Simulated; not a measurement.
# Pd4Sb4Se4, r2SCAN: a self-consistent calculation at fixed positions

Program: an electronic-structure code (development build), plane waves with its own PAW datasets. The cell is disordered. It was generated, and needn't be a real material.

## Input

Lengths are in Å, energies in eV and positions fractional. Keys for the starting density, mixing and convergence are left out.

```yaml
crystal:
  lattice:
    - [6.046808, 0.476986, 0.274862]
    - [-0.841725, 6.124334, 0.358877]
    - [-0.9951, -0.994794, 7.27131]
  atoms:
    - { symbol: Pd, position: [0.607277, 0.926529, 0.258825] }
    - { symbol: Pd, position: [0.19464, 0.3659, 0.655015] }
    - { symbol: Pd, position: [0.979118, 0.999795, 0.81954] }
    - { symbol: Pd, position: [0.957306, 0.569843, 0.969926] }
    - { symbol: Sb, position: [0.360554, 0.922211, 0.58476] }
    - { symbol: Sb, position: [0.674496, 0.316675, 0.673937] }
    - { symbol: Sb, position: [0.481854, 0.674726, 0.907893] }
    - { symbol: Sb, position: [0.890909, 0.679593, 0.505814] }
    - { symbol: Se, position: [0.442212, 0.130595, 0.945969] }
    - { symbol: Se, position: [0.448821, 0.524523, 0.383335] }
    - { symbol: Se, position: [0.101194, 0.902596, 0.24186] }
    - { symbol: Se, position: [0.010931, 0.323703, 0.285817] }
kpoints:
  mp_grid: { grid: [3, 3, 3], shift: [0.5, 0.0, 0.5] }
magnetization:
  spin_polarized: false
scf:
  occupations: { method: gaussian, width: 0.2823 }
  lower_state_search: "off"
hamiltonian:
  pseudopotentials: { kind: paw }
  xc: r2scan
basis:
  ecutwfc: 500
```

## Result

- Free energy: -75849.6361 eV per cell, -6320.8030 eV per atom (its zero depends on the PAW datasets)
- Energy extrapolated to zero smearing: -75849.5086 eV per cell
- Valence electrons: 196
- k-points at the start of the run: 14
- Spin: not polarised

Electrons near each atom are the smooth valence density's integral over a sphere (radii in Å: Pd 1.40, Sb 1.40, Se 1.40). The spheres may overlap, only waves up to 11 Å⁻¹ are summed, and the values aren't ionic charges.

| Atom | Electrons |
|---|---|
| Pd 1 | 17.06 |
| Pd 2 | 17.17 |
| Pd 3 | 17.05 |
| Pd 4 | 17.03 |
| Sb 5 | 13.00 |
| Sb 6 | 13.03 |
| Sb 7 | 12.94 |
| Sb 8 | 13.01 |
| Se 9 | 14.92 |
| Se 10 | 14.91 |
| Se 11 | 14.88 |
| Se 12 | 14.84 |

Long-wave Fourier components of the smooth valence density, as the integral over the cell of the density times exp(-iG·r), in electrons:

| h k l | d, Å | Re | Im |
|---|---|---|---|
| 0 0 1 | 7.354 | -6.33 | 7.66 |
| 0 1 0 | 6.170 | 0.91 | 6.41 |
| 1 0 0 | 6.030 | 6.33 | -9.61 |
| 1 0 -1 | 4.919 | -0.60 | 7.07 |
| 0 1 -1 | 4.882 | -3.88 | 8.69 |
| 0 1 1 | 4.586 | 27.6 | -2.98 |
| 1 -1 0 | 4.451 | -0.86 | -1.50 |
| 1 0 1 | 4.443 | 7.53 | 3.03 |
| 1 1 0 | 4.186 | -14.7 | -5.59 |
| 1 -1 -1 | 3.860 | -21.0 | -12.7 |
| 1 1 -1 | 3.833 | -0.62 | -2.71 |
| 1 -1 1 | 3.757 | 6.44 | -3.58 |
| 0 0 2 | 3.677 | -13.4 | 19.3 |
| 1 1 1 | 3.471 | -10.9 | 7.72 |

This state isn't known to be the ground state.
